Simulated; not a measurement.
# Ca2Pd2F2, r2SCAN: a self-consistent calculation at fixed positions

Program: an electronic-structure code (development build), plane waves with its own PAW datasets. The cell is a known structure type with other elements put in, at an estimated volume. It was generated, and needn't be a real material.

## Input

Lengths are in Å, energies in eV and positions fractional. Keys for the starting density, mixing and convergence are left out.

```yaml
crystal:
  lattice:
    - [3.859876, 0.0, 0.0]
    - [0.0, 3.859876, 0.0]
    - [0.0, 0.0, 6.603423]
  atoms:
    - { symbol: Ca, position: [0.25, 0.25, 0.1704] }
    - { symbol: Ca, position: [0.75, 0.75, 0.8296] }
    - { symbol: Pd, position: [0.25, 0.25, 0.6522] }
    - { symbol: Pd, position: [0.75, 0.75, 0.3478] }
    - { symbol: F, position: [0.75, 0.25, 0.0] }
    - { symbol: F, position: [0.25, 0.75, 0.0] }
kpoints:
  mp_grid: { grid: [5, 5, 3], shift: [0.0, 0.0, 0.0] }
magnetization:
  spin_polarized: false
scf:
  occupations: { method: fermi_dirac, width: 0.0104 }
  lower_state_search: "off"
hamiltonian:
  pseudopotentials: { kind: paw }
  xc: r2scan
basis:
  ecutwfc: 500
```

## Result

- Free energy: -19240.0514 eV per cell, -3206.6752 eV per atom (its zero depends on the PAW datasets)
- Energy extrapolated to zero smearing: -19240.0508 eV per cell
- Valence electrons: 70
- k-points at the start of the run: 12
- Spin: not polarised

Electrons near each atom are the smooth valence density's integral over a sphere (radii in Å: Ca 1.40, Pd 1.40, F 0.96). The spheres may overlap, only waves up to 11 Å⁻¹ are summed, and the values aren't ionic charges.

| Atom | Electrons |
|---|---|
| Ca 1 | 8.67 |
| Ca 2 | 8.67 |
| Pd 3 | 17.17 |
| Pd 4 | 17.17 |
| F 5 | 6.80 |
| F 6 | 6.80 |

Long-wave Fourier components of the smooth valence density, as its integral over the cell times exp(-iG·r), in electrons:

| h k l | d, Å | Re | Im |
|---|---|---|---|
| 0 0 1 | 6.603 | 2.48 | 0.00 |
| 0 1 1 | 3.332 | 9.98 | 0.00 |
| 0 1 -1 | 3.332 | -9.98 | 0.00 |
| 1 0 1 | 3.332 | 9.98 | 0.00 |
| 1 0 -1 | 3.332 | -9.98 | 0.00 |
| 0 0 2 | 3.302 | -3.45 | 0.00 |
| 1 1 0 | 2.729 | -21.5 | 0.00 |
| 1 -1 0 | 2.729 | 21.5 | 0.00 |
| 1 1 1 | 2.522 | 16.8 | 0.00 |
| 1 1 -1 | 2.522 | 16.8 | 0.00 |
| 1 -1 1 | 2.522 | -16.8 | 0.00 |
| 1 -1 -1 | 2.522 | -16.8 | 0.00 |
| 0 1 2 | 2.509 | -26.9 | 0.00 |
| 0 1 -2 | 2.509 | 26.9 | 0.00 |

This state isn't known to be the ground state.
